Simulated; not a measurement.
# O2BH3, HSE06: a self-consistent calculation at fixed positions

Program: an electronic-structure code (development build), plane waves with its own PAW datasets. The system is an isolated atom, molecule or cluster in a periodic box.

## Input

Lengths are in Å, energies in eV and positions fractional. Keys for the starting density, mixing and convergence are left out.

```yaml
crystal:
  lattice:
    - [12.257899, 0.0, 0.0]
    - [0.0, 10.44914, 0.0]
    - [0.0, 0.0, 10.785791]
  atoms:
    - { symbol: O, position: [0.580098686, 0.426577948, 0.498274749] }
    - { symbol: O, position: [0.512803916, 0.453466577, 0.586736606] }
    - { symbol: B, position: [0.415128127, 0.512042941, 0.524255593] }
    - { symbol: H, position: [0.636367308, 0.479335248, 0.492999369] }
    - { symbol: H, position: [0.363632692, 0.573422052, 0.565815812] }
    - { symbol: H, position: [0.395960458, 0.488940627, 0.413263394] }
kpoints:
  mp_grid: { grid: [1, 1, 1], shift: [0, 0, 0] }
magnetization:
  spin_polarized: false
scf:
  occupations: { method: fermi_dirac }
hamiltonian:
  pseudopotentials: { kind: paw }
  xc: hse06
basis:
  ecutwfc: 420
```

## Result

- Free energy: -1333.0971 eV per cell, -222.1829 eV per atom (its zero depends on the PAW datasets)
- Valence electrons: 18
- k-points at the start of the run: 1
- Spin: not polarised

Electrons near each atom are the smooth valence density's integral over a sphere (radii in Å: O 0.95, B 1.15, H 0.66). The spheres may overlap, only waves up to 11 Å⁻¹ are summed, and the values aren't ionic charges.

| Atom | Electrons |
|---|---|
| O 1 | 6.23 |
| O 2 | 6.04 |
| B 3 | 3.58 |
| H 4 | 1.30 |
| H 5 | 0.97 |
| H 6 | 0.76 |

Long-wave Fourier components of the smooth valence density, as its integral over the cell times exp(-iG·r), in electrons:

| h k l | d, Å | Re | Im |
|---|---|---|---|
| 1 0 0 | 12.258 | -15.6 | 1.25 |
| 0 0 1 | 10.786 | -16.2 | 3.26 |
| 0 1 0 | 10.449 | -16.3 | -3.98 |
| 1 0 1 | 8.097 | 14.0 | -4.46 |
| 1 0 -1 | 8.097 | 14.0 | 1.76 |
| 1 1 0 | 7.952 | 16.1 | 2.70 |
| 1 -1 0 | 7.952 | 12.2 | -4.69 |
| 0 1 1 | 7.505 | 15.3 | 0.66 |
| 0 1 -1 | 7.505 | 14.1 | 6.65 |
| 1 1 1 | 6.401 | -15.1 | 0.81 |
| 1 1 -1 | 6.401 | -13.9 | -5.37 |
| 1 -1 1 | 6.401 | -10.2 | 7.10 |
| 1 -1 -1 | 6.401 | -11.6 | 1.82 |
| 2 0 0 | 6.129 | 9.77 | -2.58 |

This state isn't known to be the ground state.
